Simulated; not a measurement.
# Zr4Te8, r2SCAN: a self-consistent calculation at fixed positions

Program: an electronic-structure code (development build), plane waves with its own PAW datasets. The cell is a known structure type with other elements put in, at an estimated volume. It was generated, and needn't be a real material.

## Input

Lengths are in Å, energies in eV and positions fractional. Keys for the starting density, mixing and convergence are left out.

```yaml
crystal:
  lattice:
    - [7.612009, 0.0, 0.0]
    - [0.0, 4.1154, 0.0]
    - [0.0, 0.0, 10.24725]
  atoms:
    - { symbol: Zr, position: [0.28038, 0.25, 0.16277] }
    - { symbol: Zr, position: [0.21962, 0.75, 0.66277] }
    - { symbol: Zr, position: [0.78038, 0.25, 0.33723] }
    - { symbol: Zr, position: [0.71962, 0.75, 0.83723] }
    - { symbol: Te, position: [0.9049, 0.25, 0.6446] }
    - { symbol: Te, position: [0.5951, 0.75, 0.1446] }
    - { symbol: Te, position: [0.4049, 0.25, 0.8554] }
    - { symbol: Te, position: [0.0951, 0.75, 0.3554] }
    - { symbol: Te, position: [0.8908, 0.25, 0.0396] }
    - { symbol: Te, position: [0.6092, 0.75, 0.5396] }
    - { symbol: Te, position: [0.3908, 0.25, 0.4604] }
    - { symbol: Te, position: [0.1092, 0.75, 0.9604] }
kpoints:
  mp_grid: { grid: [3, 5, 2], shift: [0.5, 0.5, 0.0] }
magnetization:
  spin_polarized: false
scf:
  occupations: { method: fermi_dirac }
  lower_state_search: "off"
hamiltonian:
  pseudopotentials: { kind: paw }
  xc: r2scan
basis:
  ecutwfc: 500
```

## Result

- Free energy: -72742.6251 eV per cell, -6061.8854 eV per atom (its zero depends on the PAW datasets)
- Energy extrapolated to zero smearing: -72742.4193 eV per cell
- Valence electrons: 176
- k-points at the start of the run: 12
- Spin: not polarised

Electrons near each atom are the smooth valence density's integral over a sphere (radii in Å: Zr 1.40, Te 1.40). The spheres may overlap, only waves up to 11 Å⁻¹ are summed, and the values aren't ionic charges.

| Atom | Electrons |
|---|---|
| Zr 1 | 9.79 |
| Zr 2 | 9.79 |
| Zr 3 | 9.79 |
| Zr 4 | 9.79 |
| Te 5 | 14.15 |
| Te 6 | 14.15 |
| Te 7 | 14.15 |
| Te 8 | 14.15 |
| Te 9 | 14.24 |
| Te 10 | 14.24 |
| Te 11 | 14.24 |
| Te 12 | 14.24 |

Long-wave Fourier components of the smooth valence density, as the integral over the cell of the density times exp(-iG·r), in electrons:

| h k l | d, Å | Re | Im |
|---|---|---|---|
| 1 0 1 | 6.111 | 9.30 | 0.00 |
| 1 0 -1 | 6.111 | 9.30 | 0.00 |
| 0 0 2 | 5.124 | 16.4 | 0.00 |
| 1 0 2 | 4.250 | 12.5 | 0.00 |
| 1 0 -2 | 4.250 | -12.5 | 0.00 |
| 0 1 1 | 3.819 | -0.81 | 0.00 |
| 0 1 -1 | 3.819 | 0.81 | 0.00 |
| 2 0 0 | 3.806 | -2.05 | 0.00 |
| 2 0 1 | 3.568 | -12.4 | 0.00 |
| 2 0 -1 | 3.568 | 12.4 | 0.00 |
| 1 1 1 | 3.413 | -2.56 | 0.00 |
| 1 1 -1 | 3.413 | -2.56 | 0.00 |
| 1 -1 1 | 3.413 | 2.56 | 0.00 |
| 1 -1 -1 | 3.413 | 2.56 | 0.00 |

This state isn't known to be the ground state.
